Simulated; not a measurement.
# Te4O2Cl2, PBEsol with spin-orbit coupling: a self-consistent calculation at fixed positions

Program: an electronic-structure code (development build), plane waves with its own PAW datasets. The cell is a known structure type with other elements put in, at an estimated volume. It was generated, and needn't be a real material.

## Input

Lengths are in Å, energies in eV and positions fractional. Keys for the starting density, mixing and convergence are left out.

```yaml
crystal:
  lattice:
    - [3.941365, 0.0, 0.0]
    - [1.970683, -5.817436, 0.0]
    - [0.0, 0.0, -8.601392]
  atoms:
    - { symbol: Te, position: [0.61077, 0.77846, 0.94839] }
    - { symbol: Te, position: [0.38923, 0.22154, 0.44839] }
    - { symbol: Te, position: [0.38923, 0.22154, 0.05161] }
    - { symbol: Te, position: [0.61077, 0.77846, 0.55161] }
    - { symbol: O, position: [0.08659, 0.82682, 0.75] }
    - { symbol: O, position: [0.91341, 0.17318, 0.25] }
    - { symbol: Cl, position: [0.8391, 0.3218, 0.75] }
    - { symbol: Cl, position: [0.1609, 0.6782, 0.25] }
kpoints:
  mp_grid: { grid: [5, 3, 2], shift: [0.5, 0.5, 0.5] }
magnetization:
  noncollinear: true
  spin_orbit: true
scf:
  occupations: { method: fermi_dirac }
hamiltonian:
  pseudopotentials: { kind: paw_fr }
  xc: pbesol
basis:
  ecutwfc: 420
```

## Result

- Free energy: -30853.8370 eV per cell, -3856.7296 eV per atom (its zero depends on the PAW datasets)
- Energy extrapolated to zero smearing: -30853.7572 eV per cell
- Valence electrons: 90
- k-points at the start of the run: 8
- Spin: spinor wavefunctions, with every site's spin moment under 0.01 μB

Electrons near each atom are the smooth valence density's integral over a sphere (radii in Å: Te 1.40, O 0.95, Cl 1.28). The spheres may overlap, only waves up to 11 Å⁻¹ are summed, and the values aren't ionic charges.

| Atom | Electrons |
|---|---|
| Te 1 | 13.81 |
| Te 2 | 13.81 |
| Te 3 | 13.81 |
| Te 4 | 13.81 |
| O 5 | 5.30 |
| O 6 | 5.30 |
| Cl 7 | 6.06 |
| Cl 8 | 6.06 |

Long-wave Fourier components of the smooth valence density, as its integral over the cell times exp(-iG·r), in electrons:

| h k l | d, Å | Re | Im |
|---|---|---|---|
| 0 1 0 | 5.817 | 9.63 | 0.00 |
| 0 1 1 | 4.819 | -15.4 | 0.00 |
| 0 1 -1 | 4.819 | 15.4 | 0.00 |
| 0 0 2 | 4.301 | 17.1 | 0.00 |
| 1 0 0 | 3.733 | -20.2 | 0.00 |
| 1 1 0 | 3.733 | -20.2 | 0.00 |
| 0 1 2 | 3.458 | 5.18 | 0.00 |
| 0 1 -2 | 3.458 | 5.18 | 0.00 |
| 1 0 1 | 3.424 | -10.4 | 0.00 |
| 1 0 -1 | 3.424 | 10.4 | 0.00 |
| 1 1 1 | 3.424 | 10.4 | 0.00 |
| 1 1 -1 | 3.424 | -10.4 | 0.00 |
| 0 2 0 | 2.909 | -42.5 | 0.00 |
| 1 0 2 | 2.819 | -32.2 | 0.00 |

This state isn't known to be the ground state.
